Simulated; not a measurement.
# OF, r2SCAN: a self-consistent calculation at fixed positions

Program: an electronic-structure code (development build), plane waves with its own PAW datasets. The system is an isolated atom, molecule or cluster in a periodic box.

## Input

Lengths are in Å, energies in eV and positions fractional. Keys for the starting density, mixing and convergence are left out.

```yaml
crystal:
  lattice:
    - [10.578595, 0.0, 0.0]
    - [0.0, 10.7525, 0.0]
    - [0.0, 0.0, 10.941539]
  atoms:
    - { symbol: O, position: [0.4838943, 0.475528692, 0.450955972], spin: 1.0 }
    - { symbol: F, position: [0.5161057, 0.524471308, 0.549044028] }
kpoints:
  mp_grid: { grid: [1, 1, 1], shift: [0.0, 0.0, 0.0] }
magnetization:
  spin_polarized: true
scf:
  occupations: { method: fermi_dirac, width: 0.0117 }
hamiltonian:
  pseudopotentials: { kind: paw }
  xc: r2scan
basis:
  ecutwfc: 500
```

## Result

- Free energy: -1371.4357 eV per cell, -685.7179 eV per atom (its zero depends on the PAW datasets)
- Energy extrapolated to zero smearing: -1371.4357 eV per cell
- Valence electrons: 13
- k-points at the start of the run: 1
- Spin: collinear
- Total spin moment of the cell: about 1.0 μB

Electrons near each atom are the smooth valence density's integral over a sphere (radii in Å: O 0.95, F 0.96). The spheres may overlap, only waves up to 11 Å⁻¹ are summed, and the values aren't ionic charges. The spin moments are the program's own, from other spheres that don't overlap.

| Atom | Electrons | Spin moment, μB |
|---|---|---|
| O 1 | 5.81 | 0.46 |
| F 2 | 6.99 | 0.15 |

Long-wave Fourier components of the smooth valence density, as its integral over the cell times exp(-iG·r), in electrons:

| h k l | d, Å | Re | Im |
|---|---|---|---|
| 0 0 1 | 10.941 | -12.1 | 0.27 |
| 0 1 0 | 10.752 | -12.5 | 0.14 |
| 1 0 0 | 10.579 | -12.6 | 0.09 |
| 0 1 1 | 7.669 | 11.0 | -0.40 |
| 0 1 -1 | 7.669 | 12.2 | 0.14 |
| 1 0 1 | 7.605 | 11.3 | -0.36 |
| 1 0 -1 | 7.605 | 12.1 | 0.18 |
| 1 1 0 | 7.541 | 11.9 | -0.23 |
| 1 -1 0 | 7.541 | 12.3 | 0.05 |
| 1 1 1 | 6.209 | -10.2 | 0.49 |
| 1 1 -1 | 6.209 | -12.0 | -0.05 |
| 1 -1 1 | 6.209 | -11.6 | 0.24 |
| 1 -1 -1 | 6.209 | -11.3 | -0.32 |
| 0 0 2 | 5.471 | 9.57 | -0.54 |

This state isn't known to be the ground state.
